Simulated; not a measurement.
# AgCrSe2, a composed functional: a self-consistent calculation at fixed positions

Program: an electronic-structure code (development build), plane waves with its own PAW datasets. The cell matches entry 9012117 of the Crystallography Open Database, at 0.992 times its volume per atom.

## Input

Lengths are in Å, energies in eV and positions fractional. Keys for the starting density, mixing and convergence are left out.

```yaml
crystal:
  lattice:
    - [1.835301, 3.178832, 0.0]
    - [-1.835301, 3.178832, 0.0]
    - [-1.835301, 1.059607, 7.050222]
  atoms:
    - { symbol: Ag, position: [0.1529, 0.6942, 0.4587], spin: 0.0 }
    - { symbol: Cr, position: [0.0, 0.0, 0.0], spin: 3.0 }
    - { symbol: Se, position: [0.2694, 0.4612, 0.8082], spin: 0.0 }
    - { symbol: Se, position: [0.7335, 0.533, 0.2005], spin: 0.0 }
kpoints:
  mp_grid: { grid: [6, 6, 3], shift: [0, 0, 0] }
magnetization:
  spin_polarized: true
scf:
  occupations: { method: fermi_dirac }
hamiltonian:
  pseudopotentials: { kind: paw }
  xc: { preset: r2scan0, exx: 0.307 }
basis:
  ecutwfc: 500
```

## Result

- Free energy: -21941.3581 eV per cell, -5485.3395 eV per atom (its zero depends on the PAW datasets)
- Energy extrapolated to zero smearing: -21941.3581 eV per cell
- Valence electrons: 65
- k-points at the start of the run: 34
- Spin: collinear
- Total spin moment of the cell: about 3.0 μB

Electrons near each atom are the smooth valence density's integral over a sphere (radii in Å: Ag 1.40, Cr 1.40, Se 1.40). The spheres may overlap, only waves up to 11 Å⁻¹ are summed, and the values aren't ionic charges. The spin moments are the program's own, from other spheres that don't overlap.

| Atom | Electrons | Spin moment, μB |
|---|---|---|
| Ag 1 | 18.02 | -0.01 |
| Cr 2 | 13.22 | 3.03 |
| Se 3 | 15.26 | -0.13 |
| Se 4 | 15.24 | -0.09 |

Long-wave Fourier components of the smooth valence density, as its integral over the cell times exp(-iG·r), in electrons:

| h k l | d, Å | Re | Im |
|---|---|---|---|
| 0 0 1 | 7.050 | 5.70 | -4.72 |
| 0 0 2 | 3.525 | 3.70 | 7.97 |
| 0 1 1 | 3.143 | 14.6 | -10.7 |
| 1 0 0 | 3.143 | 14.6 | -10.7 |
| 1 1 0 | 3.143 | 14.6 | 10.7 |
| 0 1 0 | 3.044 | -16.5 | 11.6 |
| 1 0 -1 | 3.044 | -16.5 | 11.6 |
| 1 1 1 | 3.044 | -16.5 | -11.6 |
| 0 1 2 | 2.724 | 18.0 | 6.94 |
| 1 0 1 | 2.724 | 18.0 | 6.94 |
| 1 1 -1 | 2.724 | 18.0 | -6.94 |
| 0 1 -1 | 2.541 | -1.08 | -11.5 |
| 1 0 -2 | 2.541 | -1.08 | -11.5 |
| 1 1 2 | 2.541 | -1.08 | 11.5 |

This state isn't known to be the ground state.
